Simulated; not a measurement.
# Pt2CdSr2, PBE: a self-consistent calculation at fixed positions

Program: an electronic-structure code (development build), plane waves with its own PAW datasets. The cell matches entry 2241454 of the Crystallography Open Database, at 1.026 times its volume per atom.

## Input

Lengths are in Å, energies in eV and positions fractional. Keys for the starting density, mixing and convergence are left out.

```yaml
crystal:
  lattice:
    - [-2.299354, 2.993003, 4.633101]
    - [4.598709, 0.0, 0.0]
    - [2.299354, 2.993003, -4.633101]
  atoms:
    - { symbol: Pt, position: [0.73034, 0.5, 0.73034] }
    - { symbol: Pt, position: [0.26966, 0.5, 0.26966] }
    - { symbol: Cd, position: [0.0, 0.0, 0.0] }
    - { symbol: Sr, position: [0.69995, 0.19995, 0.30005] }
    - { symbol: Sr, position: [0.30005, 0.80005, 0.69995] }
kpoints:
  mp_grid: { grid: [4, 5, 4], shift: [0.5, 0.5, 0.5] }
magnetization:
  spin_polarized: false
scf:
  occupations: { method: fermi_dirac }
  lower_state_search: "off"
hamiltonian:
  pseudopotentials: { kind: paw }
  xc: pbe
basis:
  ecutwfc: 420
```

## Result

- Free energy: -40392.7108 eV per cell, -8078.5422 eV per atom (its zero depends on the PAW datasets)
- Energy extrapolated to zero smearing: -40392.6759 eV per cell
- Valence electrons: 76
- k-points at the start of the run: 26
- Spin: not polarised

Electrons near each atom are the smooth valence density's integral over a sphere (radii in Å: Pt 1.40, Cd 1.40, Sr 1.40). The spheres may overlap, only waves up to 11 Å⁻¹ are summed, and the values aren't ionic charges.

| Atom | Electrons |
|---|---|
| Pt 1 | 16.91 |
| Pt 2 | 16.91 |
| Cd 3 | 18.84 |
| Sr 4 | 8.07 |
| Sr 5 | 8.07 |

Long-wave Fourier components of the smooth valence density, as its integral over the cell times exp(-iG·r), in electrons:

| h k l | d, Å | Re | Im |
|---|---|---|---|
| 0 0 1 | 5.028 | 8.93 | 0.00 |
| 1 0 0 | 5.028 | 8.93 | 0.00 |
| 1 0 -1 | 4.633 | 34.8 | 0.00 |
| 0 1 0 | 4.119 | -7.60 | 0.00 |
| 1 -1 -1 | 4.119 | -7.61 | 0.00 |
| 0 1 1 | 3.647 | 6.85 | 0.00 |
| 1 -1 0 | 3.647 | 6.85 | 0.00 |
| 1 0 1 | 2.993 | 1.64 | 0.00 |
| 0 1 -1 | 2.866 | 22.7 | 0.00 |
| 1 1 0 | 2.866 | 22.7 | 0.00 |
| 1 -1 -2 | 2.866 | 22.7 | 0.00 |
| 2 -1 -1 | 2.866 | 22.7 | 0.00 |
| 1 0 -2 | 2.745 | 16.9 | 0.00 |
| 2 0 -1 | 2.745 | 16.9 | 0.00 |

This state isn't known to be the ground state.
